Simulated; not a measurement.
# Au2Li4Sb2, r2SCAN0: a self-consistent calculation at fixed positions

Program: an electronic-structure code (development build), plane waves with its own PAW datasets. The cell is strained, with displaced atoms. It was generated, and needn't be a real material.

## Input

Lengths are in Å, energies in eV and positions fractional. Keys for the starting density, mixing and convergence are left out.

```yaml
crystal:
  lattice:
    - [-6.379167, 3.464232, 3.28583]
    - [3.143987, -0.071748, 3.266385]
    - [3.049797, 3.162216, 0.022442]
  atoms:
    - { symbol: Au, position: [0.366612, 0.082977, 0.191192] }
    - { symbol: Au, position: [0.903833, 0.653539, 0.645443] }
    - { symbol: Li, position: [0.240581, 0.765666, 0.756408] }
    - { symbol: Li, position: [0.740852, 0.212773, 0.261052] }
    - { symbol: Sb, position: [0.985661, 0.007239, 0.997422] }
    - { symbol: Sb, position: [0.528581, 0.518777, 0.529305] }
    - { symbol: Li, position: [0.115915, 0.398939, 0.349336] }
    - { symbol: Li, position: [0.63844, 0.884211, 0.86285] }
kpoints:
  mp_grid: { grid: [1, 3, 3], shift: [0, 0, 0] }
magnetization:
  spin_polarized: false
scf:
  occupations: { method: fermi_dirac }
hamiltonian:
  pseudopotentials: { kind: paw }
  xc: r2scan0
basis:
  ecutwfc: 500
```

## Result

The hybrid ran on the mesh above. Its free energy and density were then corrected to a 3×5×5 mesh, by adding the change that an r2SCAN run showed between the two meshes.

- Free energy: -40143.8472 eV per cell, -5017.9809 eV per atom (its zero depends on the PAW datasets)
- Valence electrons: 80
- k-points at the start of the run: 5
- Spin: not polarised

Electrons near each atom are the smooth valence density's integral over a sphere (radii in Å: Au 1.40, Li 1.40, Sb 1.40). The spheres may overlap, only waves up to 11 Å⁻¹ are summed, and the values aren't ionic charges.

| Atom | Electrons |
|---|---|
| Au 1 | 17.90 |
| Au 2 | 18.09 |
| Li 3 | 2.83 |
| Li 4 | 2.72 |
| Sb 5 | 13.35 |
| Sb 6 | 13.24 |
| Li 7 | 2.73 |
| Li 8 | 2.88 |

Long-wave Fourier components of the smooth valence density, as the integral over the cell of the density times exp(-iG·r), in electrons:

| h k l | d, Å | Re | Im |
|---|---|---|---|
| 1 0 0 | 7.612 | 3.09 | 0.82 |
| 0 1 0 | 3.931 | 4.89 | 5.64 |
| 0 0 1 | 3.833 | -3.25 | 0.04 |
| 2 0 0 | 3.806 | 19.6 | 20.5 |
| 1 -1 0 | 3.775 | 13.5 | -22.6 |
| 1 -1 -1 | 3.758 | 0.22 | 0.61 |
| 0 1 1 | 3.660 | 9.82 | -25.9 |
| 1 0 -1 | 3.627 | 22.4 | -21.3 |
| 1 1 0 | 3.265 | -5.19 | -0.94 |
| 1 0 1 | 3.251 | -5.32 | 5.57 |
| 2 -1 -1 | 3.139 | -5.75 | -0.52 |
| 2 -1 0 | 3.013 | -1.42 | 4.46 |
| 1 1 1 | 2.975 | -2.64 | 2.69 |
| 2 0 -1 | 2.905 | -5.20 | -3.56 |

This state isn't known to be the ground state.
